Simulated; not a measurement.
# Te2Sn2U2, PBE: a self-consistent calculation at fixed positions

Program: an electronic-structure code (development build), plane waves with its own PAW datasets. The cell matches entry 1537527 of the Crystallography Open Database, at 1.018 times its volume per atom.

## Input

Lengths are in Å, energies in eV and positions fractional. Keys for the starting density, mixing and convergence are left out.

```yaml
crystal:
  lattice:
    - [4.284523, 0.0, 0.0]
    - [0.0, 4.284523, 0.0]
    - [0.0, 0.0, 9.184728]
  atoms:
    - { symbol: Te, position: [0.0, 0.5, 0.6287] }
    - { symbol: Te, position: [0.5, 0.0, 0.3713] }
    - { symbol: Sn, position: [0.0, 0.0, 0.0] }
    - { symbol: Sn, position: [0.5, 0.5, 0.0] }
    - { symbol: U, position: [0.0, 0.5, 0.2734] }
    - { symbol: U, position: [0.5, 0.0, 0.7266] }
kpoints:
  mp_grid: { grid: [4, 4, 2], shift: [0.0, 0.0, 0.5] }
magnetization:
  spin_polarized: false
scf:
  occupations: { method: fermi_dirac }
  lower_state_search: "off"
hamiltonian:
  pseudopotentials: { kind: paw }
  xc: pbe
basis:
  ecutwfc: 420
```

## Result

- Free energy: -54191.4306 eV per cell, -9031.9051 eV per atom (its zero depends on the PAW datasets)
- Energy extrapolated to zero smearing: -54191.0495 eV per cell
- Valence electrons: 88
- k-points at the start of the run: 6
- Spin: not polarised

Electrons near each atom are the smooth valence density's integral over a sphere (radii in Å: Te 1.40, Sn 1.40, U 1.40). The spheres may overlap, only waves up to 11 Å⁻¹ are summed, and the values aren't ionic charges.

| Atom | Electrons |
|---|---|
| Te 1 | 14.21 |
| Te 2 | 14.21 |
| Sn 3 | 12.32 |
| Sn 4 | 12.32 |
| U 5 | 10.82 |
| U 6 | 10.82 |

Long-wave Fourier components of the smooth valence density, as the integral over the cell of the density times exp(-iG·r), in electrons:

| h k l | d, Å | Re | Im |
|---|---|---|---|
| 0 0 1 | 9.185 | 1.86 | 0.00 |
| 0 0 2 | 4.592 | 3.07 | 0.00 |
| 0 1 1 | 3.883 | 0.00 | -1.24 |
| 0 1 -1 | 3.883 | 0.00 | 1.24 |
| 1 0 1 | 3.883 | 0.00 | 1.24 |
| 1 0 -1 | 3.883 | 0.00 | -1.24 |
| 0 1 2 | 3.133 | 0.00 | 16.2 |
| 0 1 -2 | 3.133 | 0.00 | -16.2 |
| 1 0 2 | 3.133 | 0.00 | -16.2 |
| 1 0 -2 | 3.133 | 0.00 | 16.2 |
| 0 0 3 | 3.062 | 35.6 | 0.00 |
| 1 1 0 | 3.030 | -13.4 | 0.00 |
| 1 -1 0 | 3.030 | -13.4 | 0.00 |
| 1 1 1 | 2.877 | 29.7 | 0.00 |

This state isn't known to be the ground state.
